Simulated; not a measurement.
# PdTi2I6, a composed functional: a self-consistent calculation at fixed positions

Program: an electronic-structure code (development build), plane waves with its own PAW datasets. The cell is a known structure type with other elements put in, at an estimated volume. It was generated, and needn't be a real material.

## Input

Lengths are in Å, energies in eV and positions fractional. Keys for the starting density, mixing and convergence are left out.

```yaml
crystal:
  lattice:
    - [-4.181171, 4.181171, 4.298878]
    - [4.181171, -4.181171, 4.298878]
    - [4.181171, 4.181171, -4.298878]
  atoms:
    - { symbol: Pd, position: [0.0, 0.0, 0.0] }
    - { symbol: Ti, position: [0.75, 0.25, 0.5] }
    - { symbol: Ti, position: [0.25, 0.75, 0.5] }
    - { symbol: I, position: [0.79379, 0.79379, 0.58758] }
    - { symbol: I, position: [0.79379, 0.20621, 0.0] }
    - { symbol: I, position: [0.20621, 0.20621, 0.41242] }
    - { symbol: I, position: [0.20621, 0.79379, 0.0] }
    - { symbol: I, position: [0.65006, 0.65006, 0.0] }
    - { symbol: I, position: [0.34994, 0.34994, 0.0] }
kpoints:
  mp_grid: { grid: [3, 3, 3], shift: [0.5, 0.5, 0.5] }
magnetization:
  spin_polarized: false
scf:
  occupations: { method: fermi_dirac, width: 0.0516 }
  lower_state_search: "off"
hamiltonian:
  pseudopotentials: { kind: paw }
  xc: { exchange: { b88: 0.19, slater: 0.81 }, correlation: pbe }
basis:
  ecutwfc: 420
```

## Result

- Free energy: -55752.0500 eV per cell, -6194.6722 eV per atom (its zero depends on the PAW datasets)
- Energy extrapolated to zero smearing: -55751.9098 eV per cell
- Valence electrons: 144
- k-points at the start of the run: 6
- Spin: not polarised

Electrons near each atom are the smooth valence density's integral over a sphere (radii in Å: Pd 1.40, Ti 1.40, I 1.40). The spheres may overlap, only waves up to 11 Å⁻¹ are summed, and the values aren't ionic charges.

| Atom | Electrons |
|---|---|
| Pd 1 | 17.83 |
| Ti 2 | 10.21 |
| Ti 3 | 10.21 |
| I 4 | 15.08 |
| I 5 | 15.08 |
| I 6 | 15.08 |
| I 7 | 15.08 |
| I 8 | 15.09 |
| I 9 | 15.09 |

Long-wave Fourier components of the smooth valence density, as its integral over the cell times exp(-iG·r), in electrons:

| h k l | d, Å | Re | Im |
|---|---|---|---|
| 0 1 0 | 5.995 | 14.6 | 0.00 |
| 0 1 -1 | 5.995 | 14.6 | 0.00 |
| 1 0 0 | 5.995 | 14.6 | 0.00 |
| 1 0 -1 | 5.995 | 14.6 | 0.00 |
| 0 0 1 | 5.913 | 29.1 | 0.00 |
| 1 -1 0 | 5.913 | 29.1 | 0.00 |
| 1 1 -1 | 4.299 | 39.8 | 0.00 |
| 1 -1 1 | 4.181 | 13.9 | 0.00 |
| 1 -1 -1 | 4.181 | 13.9 | 0.00 |
| 0 2 -1 | 3.477 | 24.8 | 0.00 |
| 1 1 0 | 3.477 | 24.8 | 0.00 |
| 1 1 -2 | 3.477 | 24.8 | 0.00 |
| 2 0 -1 | 3.477 | 24.8 | 0.00 |
| 0 1 1 | 3.429 | -10.7 | 0.00 |

This state isn't known to be the ground state.
